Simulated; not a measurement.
# O8B4Ni2, a composed functional: a self-consistent calculation at fixed positions

Program: an electronic-structure code (development build), plane waves with its own PAW datasets. The cell is strained, with displaced atoms. It was generated, and needn't be a real material.

## Input

Lengths are in Å, energies in eV and positions fractional. Keys for the starting density, mixing and convergence are left out.

```yaml
crystal:
  lattice:
    - [4.577134, 2.79199, 0.039001]
    - [4.607315, -2.842517, 0.085695]
    - [1.324572, 0.027949, -4.249983]
  atoms:
    - { symbol: O, position: [0.486628, 0.794924, 0.028446] }
    - { symbol: O, position: [0.193675, 0.490807, 0.506068] }
    - { symbol: O, position: [0.505739, 0.208826, 0.966741] }
    - { symbol: O, position: [0.788598, 0.50395, 0.501105] }
    - { symbol: B, position: [0.917792, 0.712698, 0.381164] }
    - { symbol: B, position: [0.294236, 0.0696, 0.124972] }
    - { symbol: B, position: [0.08279, 0.288435, 0.618461] }
    - { symbol: B, position: [0.725917, 0.925401, 0.851133] }
    - { symbol: Ni, position: [0.339726, 0.666901, 0.751069] }
    - { symbol: Ni, position: [0.660272, 0.338177, 0.241121] }
    - { symbol: O, position: [0.958857, 0.782454, 0.017534] }
    - { symbol: O, position: [0.231833, 0.037882, 0.468807] }
    - { symbol: O, position: [0.052838, 0.218785, 0.969843] }
    - { symbol: O, position: [0.767262, 0.95102, 0.536454] }
kpoints:
  mp_grid: { grid: [4, 4, 4], shift: [0.5, 0.0, 0.0] }
magnetization:
  spin_polarized: false
scf:
  occupations: { method: fermi_dirac }
  lower_state_search: "off"
hamiltonian:
  pseudopotentials: { kind: paw }
  xc:
    exchange: { pbe: { weight: 1.0, kappa: 0.776, mu: 0.1818 } }
    correlation: { pbe: { weight: 1.0, beta: 0.0797 } }
basis:
  ecutwfc: 420
```

## Result

- Free energy: -16773.8054 eV per cell, -1198.1290 eV per atom (its zero depends on the PAW datasets)
- Energy extrapolated to zero smearing: -16773.6416 eV per cell
- Valence electrons: 96
- k-points at the start of the run: 32
- Spin: not polarised

Electrons near each atom are the smooth valence density's integral over a sphere (radii in Å: O 0.95, B 1.15, Ni 1.38). The spheres may overlap, only waves up to 11 Å⁻¹ are summed, and the values aren't ionic charges.

| Atom | Electrons |
|---|---|
| O 1 | 5.85 |
| O 2 | 5.94 |
| O 3 | 5.83 |
| O 4 | 5.85 |
| B 5 | 4.68 |
| B 6 | 4.99 |
| B 7 | 4.92 |
| B 8 | 5.02 |
| Ni 9 | 17.68 |
| Ni 10 | 17.56 |
| O 11 | 5.93 |
| O 12 | 5.97 |
| O 13 | 5.95 |
| O 14 | 6.08 |

Long-wave Fourier components of the smooth valence density, as its integral over the cell times exp(-iG·r), in electrons:

| h k l | d, Å | Re | Im |
|---|---|---|---|
| 0 1 0 | 4.779 | -8.91 | 0.43 |
| 1 0 0 | 4.713 | -10.4 | -0.43 |
| 1 1 0 | 4.402 | 17.7 | -0.72 |
| 0 0 1 | 4.267 | 0.64 | 1.16 |
| 1 1 1 | 3.623 | 0.93 | -0.08 |
| 1 0 1 | 3.462 | 14.7 | 0.19 |
| 0 1 1 | 3.432 | -14.4 | -0.25 |
| 0 1 -1 | 2.981 | 25.8 | -1.15 |
| 1 0 -1 | 2.930 | -26.2 | -0.50 |
| 1 -1 0 | 2.817 | -8.41 | -0.61 |
| 1 1 -1 | 2.703 | 4.35 | 0.54 |
| 1 2 0 | 2.619 | -16.3 | 0.81 |
| 2 1 0 | 2.587 | -20.3 | 1.15 |
| 1 2 1 | 2.527 | -26.3 | 0.13 |

This state isn't known to be the ground state.
